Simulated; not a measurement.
# Hf2Be4Cd2Mn2Ca2, PBE: a self-consistent calculation at fixed positions

Program: an electronic-structure code (development build), plane waves with its own PAW datasets. The cell is a stack of two films. It was generated, and needn't be a real material.

## Input

Lengths are in Å, energies in eV and positions fractional. Keys for the starting density, mixing and convergence are left out.

```yaml
crystal:
  lattice:
    - [4.477521, 0.027265, 0.001996]
    - [0.027265, 4.406176, 0.003384]
    - [0.004936, 0.008369, 10.898386]
  atoms:
    - { symbol: Hf, position: [0.464228, 0.004105, 0.17583] }
    - { symbol: Hf, position: [0.450258, 0.508135, 0.031501] }
    - { symbol: Be, position: [0.224501, 0.502148, 0.252352] }
    - { symbol: Be, position: [0.708383, 0.49955, 0.243879] }
    - { symbol: Be, position: [0.978488, 0.764459, 0.104375] }
    - { symbol: Be, position: [0.967678, 0.270962, 0.104721] }
    - { symbol: Cd, position: [0.505538, 0.453599, 0.801068] }
    - { symbol: Cd, position: [0.008256, 0.942787, 0.49032] }
    - { symbol: Mn, position: [0.003087, 0.441722, 0.644875] }
    - { symbol: Mn, position: [0.513032, 0.94995, 0.642305] }
    - { symbol: Ca, position: [0.511174, 0.451943, 0.413606] }
    - { symbol: Ca, position: [0.007623, 0.932614, 0.866232] }
kpoints:
  mp_grid: { grid: [4, 4, 2], shift: [0.5, 0.0, 0.5] }
magnetization:
  spin_polarized: false
scf:
  occupations: { method: fermi_dirac }
  lower_state_search: "off"
hamiltonian:
  pseudopotentials: { kind: paw }
  xc: pbe
basis:
  ecutwfc: 420
```

## Result

- Free energy: -59744.4166 eV per cell, -4978.7014 eV per atom (its zero depends on the PAW datasets)
- Energy extrapolated to zero smearing: -59744.1121 eV per cell
- Valence electrons: 150
- k-points at the start of the run: 16
- Spin: not polarised

Electrons near each atom are the smooth valence density's integral over a sphere (radii in Å: Hf 1.40, Be 1.31, Cd 1.40, Mn 1.40, Ca 1.40). The spheres may overlap, only waves up to 11 Å⁻¹ are summed, and the values aren't ionic charges.

| Atom | Electrons |
|---|---|
| Hf 1 | 24.29 |
| Hf 2 | 24.33 |
| Be 3 | 2.24 |
| Be 4 | 2.40 |
| Be 5 | 2.24 |
| Be 6 | 2.22 |
| Cd 7 | 19.00 |
| Cd 8 | 18.80 |
| Mn 9 | 14.10 |
| Mn 10 | 14.10 |
| Ca 11 | 8.78 |
| Ca 12 | 8.49 |

Long-wave Fourier components of the smooth valence density, as its integral over the cell times exp(-iG·r), in electrons:

| h k l | d, Å | Re | Im |
|---|---|---|---|
| 0 0 1 | 10.898 | 5.84 | 8.83 |
| 0 0 2 | 5.449 | 5.33 | -28.0 |
| 1 0 0 | 4.477 | -38.7 | -10.3 |
| 0 1 0 | 4.406 | -2.91 | 1.83 |
| 1 0 1 | 4.143 | -42.6 | 5.48 |
| 1 0 -1 | 4.140 | -30.9 | -21.7 |
| 0 1 1 | 4.087 | -19.2 | -21.3 |
| 0 1 -1 | 4.083 | -22.6 | 16.9 |
| 0 0 3 | 3.633 | -15.1 | -11.8 |
| 1 0 2 | 3.461 | 12.4 | 10.1 |
| 1 0 -2 | 3.458 | 22.2 | -17.8 |
| 0 1 2 | 3.429 | -4.79 | -5.62 |
| 0 1 -2 | 3.424 | -5.70 | 23.1 |
| 1 1 0 | 3.160 | 17.3 | 6.24 |

This state isn't known to be the ground state.
